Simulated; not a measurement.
# VRh2SnH, PBE: a self-consistent calculation at fixed positions

Program: an electronic-structure code (development build), plane waves with its own PAW datasets. The cell is a crystal's, with a point defect. It was generated, and needn't be a real material.

## Input

Lengths are in Å, energies in eV and positions fractional. Keys for the starting density, mixing and convergence are left out.

```yaml
crystal:
  lattice:
    - [0.003732, 3.28708, 3.279461]
    - [3.289021, 0.003498, 3.279696]
    - [3.292999, 3.291292, -0.00048]
  atoms:
    - { symbol: V, position: [0.462708, 0.550849, 0.508819] }
    - { symbol: Rh, position: [0.262649, 0.289624, 0.218235] }
    - { symbol: Rh, position: [0.791933, 0.739237, 0.74007] }
    - { symbol: Sn, position: [0.031531, 0.065755, 0.935939] }
    - { symbol: H, position: [0.667196, 0.848063, 0.371365] }
kpoints:
  mp_grid: { grid: [5, 5, 5], shift: [0.5, 0.5, 0.0] }
magnetization:
  spin_polarized: false
scf:
  occupations: { method: gaussian, width: 0.0317 }
  lower_state_search: "off"
hamiltonian:
  pseudopotentials: { kind: paw }
  xc: pbe
basis:
  ecutwfc: 420
```

## Result

- Free energy: -21758.0479 eV per cell, -4351.6096 eV per atom (its zero depends on the PAW datasets)
- Energy extrapolated to zero smearing: -21758.0460 eV per cell
- Valence electrons: 62
- k-points at the start of the run: 63
- Spin: not polarised

Electrons near each atom are the smooth valence density's integral over a sphere (radii in Å: V 1.40, Rh 1.40, Sn 1.40, H 0.66). The spheres may overlap, only waves up to 11 Å⁻¹ are summed, and the values aren't ionic charges.

| Atom | Electrons |
|---|---|
| V 1 | 12.07 |
| Rh 2 | 16.21 |
| Rh 3 | 16.31 |
| Sn 4 | 12.38 |
| H 5 | 0.71 |

Long-wave Fourier components of the smooth valence density, as the integral over the cell of the density times exp(-iG·r), in electrons:

| h k l | d, Å | Re | Im |
|---|---|---|---|
| 0 0 1 | 3.797 | 0.52 | 4.02 |
| 1 1 1 | 3.796 | 0.46 | -0.15 |
| 0 1 0 | 3.791 | -3.83 | 0.11 |
| 1 0 0 | 3.791 | 2.08 | -3.91 |
| 0 1 1 | 3.289 | -5.85 | -5.02 |
| 1 0 1 | 3.287 | -4.83 | 4.15 |
| 1 1 0 | 3.280 | -6.94 | 0.20 |
| 1 1 2 | 2.328 | 29.1 | -0.60 |
| 1 0 -1 | 2.323 | 27.1 | -7.08 |
| 1 -1 0 | 2.322 | 27.9 | 4.02 |
| 1 2 1 | 2.322 | 26.8 | -9.63 |
| 0 1 -1 | 2.322 | 25.8 | -9.92 |
| 2 1 1 | 2.322 | 27.5 | -6.59 |
| 0 1 2 | 1.984 | -0.36 | 4.66 |

This state isn't known to be the ground state.
